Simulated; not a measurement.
# Ta2Br2F8, a composed functional: a self-consistent calculation at fixed positions

Program: an electronic-structure code (development build), plane waves with its own PAW datasets. The cell is a slab in vacuum. It was generated, and needn't be a real material.

## Input

Lengths are in Å, energies in eV and positions fractional. Keys for the starting density, mixing and convergence are left out.

```yaml
crystal:
  lattice:
    - [6.369696, 0.0, 0.0]
    - [-0.088941, 5.025319, 0.0]
    - [0.0, 0.0, 21.88251255]
  atoms:
    - { symbol: Ta, position: [0.661248, 0.676074, 0.61156197] }
    - { symbol: Ta, position: [0.192571, 0.185675, 0.58249762] }
    - { symbol: Br, position: [0.690095, 0.183651, 0.47296498] }
    - { symbol: Br, position: [0.177324, 0.686109, 0.47485602] }
    - { symbol: F, position: [0.679883, 0.164113, 0.5497959] }
    - { symbol: F, position: [0.683284, 0.191966, 0.38843803] }
    - { symbol: F, position: [0.382544, 0.673801, 0.41115951] }
    - { symbol: F, position: [0.988024, 0.701521, 0.41136614] }
    - { symbol: F, position: [0.992936, 0.690281, 0.52837692] }
    - { symbol: F, position: [0.369027, 0.702615, 0.53126173] }
    - { symbol: F, position: [0.954765, 0.191227, 0.46811194] }
    - { symbol: F, position: [0.396868, 0.181796, 0.46746149] }
kpoints:
  mp_grid: { grid: [3, 4, 1], shift: [0.0, 0.0, 0.0] }
magnetization:
  spin_polarized: false
scf:
  occupations: { method: fermi_dirac }
  lower_state_search: "off"
hamiltonian:
  pseudopotentials: { kind: paw }
  xc: { exchange: { b88: 0.9, slater: 0.1 }, correlation: pbe }
efield:
  axis: 3
  dipole_correction: true
  amplitude: -0.12
basis:
  ecutwfc: 420
```

## Result

- Free energy: -31854.0426 eV per cell, -2654.5035 eV per atom (its zero depends on the PAW datasets)
- Energy extrapolated to zero smearing: -31853.7852 eV per cell
- Valence electrons: 96
- k-points at the start of the run: 7
- Spin: not polarised

Electrons near each atom are the smooth valence density's integral over a sphere (radii in Å: Ta 1.40, Br 1.40, F 0.96). The spheres may overlap, only waves up to 11 Å⁻¹ are summed, and the values aren't ionic charges.

| Atom | Electrons |
|---|---|
| Ta 1 | 10.50 |
| Ta 2 | 10.49 |
| Br 3 | 8.02 |
| Br 4 | 7.89 |
| F 5 | 6.81 |
| F 6 | 6.64 |
| F 7 | 6.61 |
| F 8 | 6.64 |
| F 9 | 6.84 |
| F 10 | 6.79 |
| F 11 | 6.79 |
| F 12 | 6.68 |

Long-wave Fourier components of the smooth valence density, as its integral over the cell times exp(-iG·r), in electrons:

| h k l | d, Å | Re | Im |
|---|---|---|---|
| 0 0 1 | 21.883 | -85.4 | 2.24 |
| 0 0 2 | 10.941 | 58.3 | -2.55 |
| 0 0 3 | 7.294 | -25.9 | 0.89 |
| 1 0 0 | 6.369 | -2.27 | 0.58 |
| 1 0 1 | 6.115 | 0.58 | -0.50 |
| 1 0 -1 | 6.115 | 1.26 | 2.90 |
| 1 0 2 | 5.504 | 2.55 | -2.68 |
| 1 0 -2 | 5.504 | 1.93 | -7.76 |
| 0 0 4 | 5.471 | -0.34 | 1.02 |
| 0 1 0 | 5.025 | 0.96 | 0.36 |
| 0 1 1 | 4.898 | -3.19 | -0.04 |
| 0 1 -1 | 4.898 | 0.23 | 1.15 |
| 1 0 3 | 4.797 | -5.20 | 6.22 |
| 1 0 -3 | 4.797 | -5.16 | 10.8 |

This state isn't known to be the ground state.
